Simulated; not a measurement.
# OsCl2, a composed functional: a self-consistent calculation at fixed positions

Program: an electronic-structure code (development build), plane waves with its own PAW datasets. The cell is a known structure type with other elements put in, at an estimated volume. It was generated, and needn't be a real material.

## Input

Lengths are in Å, energies in eV and positions fractional. Keys for the starting density, mixing and convergence are left out.

```yaml
crystal:
  lattice:
    - [3.681664, 0.0, 0.0]
    - [-1.840832, 3.188419, 0.0]
    - [0.0, 0.0, 6.071108]
  atoms:
    - { symbol: Os, position: [0.0, 0.0, 0.0] }
    - { symbol: Cl, position: [0.6667, 0.3333, 0.2381] }
    - { symbol: Cl, position: [0.3333, 0.6667, 0.7619] }
kpoints:
  mp_grid: { grid: [6, 6, 3], shift: [0.0, 0.0, 0.0] }
magnetization:
  spin_polarized: false
scf:
  occupations: { method: cold, width: 0.0808 }
  lower_state_search: "off"
hamiltonian:
  pseudopotentials: { kind: paw }
  xc: { exchange: r2scan, correlation: pbesol }
basis:
  ecutwfc: 500
```

## Result

- Free energy: -13583.3722 eV per cell, -4527.7907 eV per atom (its zero depends on the PAW datasets)
- Energy extrapolated to zero smearing: -13583.3722 eV per cell
- Valence electrons: 30
- k-points at the start of the run: 34
- Spin: not polarised

Electrons near each atom are the smooth valence density's integral over a sphere (radii in Å: Os 1.40, Cl 1.28). The spheres may overlap, only waves up to 11 Å⁻¹ are summed, and the values aren't ionic charges.

| Atom | Electrons |
|---|---|
| Os 1 | 14.47 |
| Cl 2 | 6.23 |
| Cl 3 | 6.23 |

Long-wave Fourier components of the smooth valence density, as its integral over the cell times exp(-iG·r), in electrons:

| h k l | d, Å | Re | Im |
|---|---|---|---|
| 0 0 1 | 6.071 | 14.6 | 0.00 |
| 0 1 0 | 3.188 | 5.89 | 0.00 |
| 1 0 0 | 3.188 | 5.89 | 0.00 |
| 1 -1 0 | 3.188 | 5.89 | 0.00 |
| 0 0 2 | 3.036 | 2.33 | 0.00 |
| 0 1 1 | 2.823 | 2.85 | 0.00 |
| 0 1 -1 | 2.823 | 13.7 | 0.00 |
| 1 0 1 | 2.823 | 13.7 | 0.00 |
| 1 0 -1 | 2.823 | 2.85 | 0.00 |
| 1 -1 1 | 2.823 | 2.86 | 0.00 |
| 1 -1 -1 | 2.823 | 13.7 | 0.00 |
| 0 1 2 | 2.199 | 7.47 | 0.00 |
| 0 1 -2 | 2.199 | 8.33 | 0.00 |
| 1 0 2 | 2.199 | 8.33 | 0.00 |

This state isn't known to be the ground state.
